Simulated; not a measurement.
# Cu5Lu, PBE: a self-consistent calculation at fixed positions

Program: an electronic-structure code (development build), plane waves with its own PAW datasets. The cell is a known structure type with other elements put in, at an estimated volume. It was generated, and needn't be a real material.

## Input

Lengths are in Å, energies in eV and positions fractional. Keys for the starting density, mixing and convergence are left out.

```yaml
crystal:
  lattice:
    - [4.983029, 0.0, 0.0]
    - [-2.491515, 4.315432, 0.0]
    - [0.0, 0.0, 4.051807]
  atoms:
    - { symbol: Cu, position: [0.5, 0.0, 0.5] }
    - { symbol: Cu, position: [0.5, 0.5, 0.5] }
    - { symbol: Cu, position: [0.0, 0.5, 0.5] }
    - { symbol: Lu, position: [0.0, 0.0, 0.0] }
    - { symbol: Cu, position: [0.3333, 0.6667, 0.0] }
    - { symbol: Cu, position: [0.6666, 0.3333, 0.0] }
kpoints:
  mp_grid: { grid: [4, 4, 5], shift: [0.0, 0.0, 0.0] }
magnetization:
  spin_polarized: false
scf:
  occupations: { method: fermi_dirac }
  lower_state_search: "off"
hamiltonian:
  pseudopotentials: { kind: paw }
  xc: pbe
basis:
  ecutwfc: 420
```

## Result

- Free energy: -47859.3176 eV per cell, -7976.5529 eV per atom (its zero depends on the PAW datasets)
- Energy extrapolated to zero smearing: -47859.2377 eV per cell
- Valence electrons: 120
- k-points at the start of the run: 21
- Spin: not polarised

Electrons near each atom are the smooth valence density's integral over a sphere (radii in Å: Cu 1.40, Lu 1.40). The spheres may overlap, only waves up to 11 Å⁻¹ are summed, and the values aren't ionic charges.

| Atom | Electrons |
|---|---|
| Cu 1 | 18.92 |
| Cu 2 | 18.91 |
| Cu 3 | 18.91 |
| Lu 4 | 22.79 |
| Cu 5 | 18.80 |
| Cu 6 | 18.80 |

Long-wave Fourier components of the smooth valence density, as the integral over the cell of the density times exp(-iG·r), in electrons:

| h k l | d, Å | Re | Im |
|---|---|---|---|
| 0 1 0 | 4.315 | -12.8 | 0.00 |
| 1 -1 0 | 4.315 | -12.8 | -0.01 |
| 1 0 0 | 4.315 | -12.8 | -0.01 |
| 0 0 1 | 4.052 | 3.60 | 0.00 |
| 0 1 1 | 2.954 | 17.0 | 0.00 |
| 0 1 -1 | 2.954 | 17.0 | 0.00 |
| 1 -1 1 | 2.954 | 17.0 | 0.00 |
| 1 -1 -1 | 2.954 | 17.0 | 0.00 |
| 1 0 1 | 2.954 | 17.0 | 0.00 |
| 1 0 -1 | 2.954 | 17.0 | 0.00 |
| 1 1 0 | 2.491 | 28.3 | 0.01 |
| 1 -2 0 | 2.491 | 28.3 | 0.01 |
| 2 -1 0 | 2.491 | 28.3 | 0.02 |
| 0 2 0 | 2.158 | 37.5 | 0.00 |

This state isn't known to be the ground state.
